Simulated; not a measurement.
# K2Co2Se4, PBE: a self-consistent calculation at fixed positions

Program: an electronic-structure code (development build), plane waves with its own PAW datasets. The cell is a known structure type with other elements put in, at an estimated volume. It was generated, and needn't be a real material.

## Input

Lengths are in Å, energies in eV and positions fractional. Keys for the starting density, mixing and convergence are left out.

```yaml
crystal:
  lattice:
    - [3.377164, 3.40406, 0.0]
    - [3.377164, -3.40406, 0.0]
    - [0.0, 0.0, -9.375086]
  atoms:
    - { symbol: K, position: [0.25, 0.75, 0.8019] }
    - { symbol: K, position: [0.75, 0.25, 0.1981] }
    - { symbol: Co, position: [0.25, 0.75, 0.4068] }
    - { symbol: Co, position: [0.75, 0.25, 0.5932] }
    - { symbol: Se, position: [0.25, 0.75, 0.1504] }
    - { symbol: Se, position: [0.75, 0.25, 0.8496] }
    - { symbol: Se, position: [0.75, 0.75, 0.5] }
    - { symbol: Se, position: [0.25, 0.25, 0.5] }
kpoints:
  mp_grid: { grid: [4, 4, 2], shift: [0.5, 0.5, 0.0] }
magnetization:
  spin_polarized: false
scf:
  occupations: { method: fermi_dirac }
  lower_state_search: "off"
hamiltonian:
  pseudopotentials: { kind: paw }
  xc: pbe
basis:
  ecutwfc: 420
```

## Result

- Free energy: -35207.4007 eV per cell, -4400.9251 eV per atom (its zero depends on the PAW datasets)
- Energy extrapolated to zero smearing: -35207.2205 eV per cell
- Valence electrons: 116
- k-points at the start of the run: 12
- Spin: not polarised

Electrons near each atom are the smooth valence density's integral over a sphere (radii in Å: K 1.40, Co 1.39, Se 1.40). The spheres may overlap, only waves up to 11 Å⁻¹ are summed, and the values aren't ionic charges.

| Atom | Electrons |
|---|---|
| K 1 | 7.83 |
| K 2 | 7.83 |
| Co 3 | 16.46 |
| Co 4 | 16.46 |
| Se 5 | 14.86 |
| Se 6 | 14.86 |
| Se 7 | 14.97 |
| Se 8 | 14.97 |

Long-wave Fourier components of the smooth valence density, as its integral over the cell times exp(-iG·r), in electrons:

| h k l | d, Å | Re | Im |
|---|---|---|---|
| 0 0 1 | 9.375 | -34.5 | 0.00 |
| 0 0 2 | 4.688 | 19.0 | 0.00 |
| 0 1 1 | 4.269 | 24.9 | 0.00 |
| 0 1 -1 | 4.269 | -24.9 | 0.00 |
| 1 0 1 | 4.269 | -24.9 | 0.00 |
| 1 0 -1 | 4.269 | 24.9 | 0.00 |
| 1 -1 0 | 3.404 | -37.8 | 0.00 |
| 1 1 0 | 3.377 | 37.6 | 0.00 |
| 0 1 2 | 3.352 | -8.97 | 0.00 |
| 0 1 -2 | 3.352 | 8.97 | 0.00 |
| 1 0 2 | 3.352 | 8.97 | 0.00 |
| 1 0 -2 | 3.352 | -8.97 | 0.00 |
| 1 -1 1 | 3.200 | -17.6 | 0.00 |
| 1 -1 -1 | 3.200 | -17.6 | 0.00 |

This state isn't known to be the ground state.
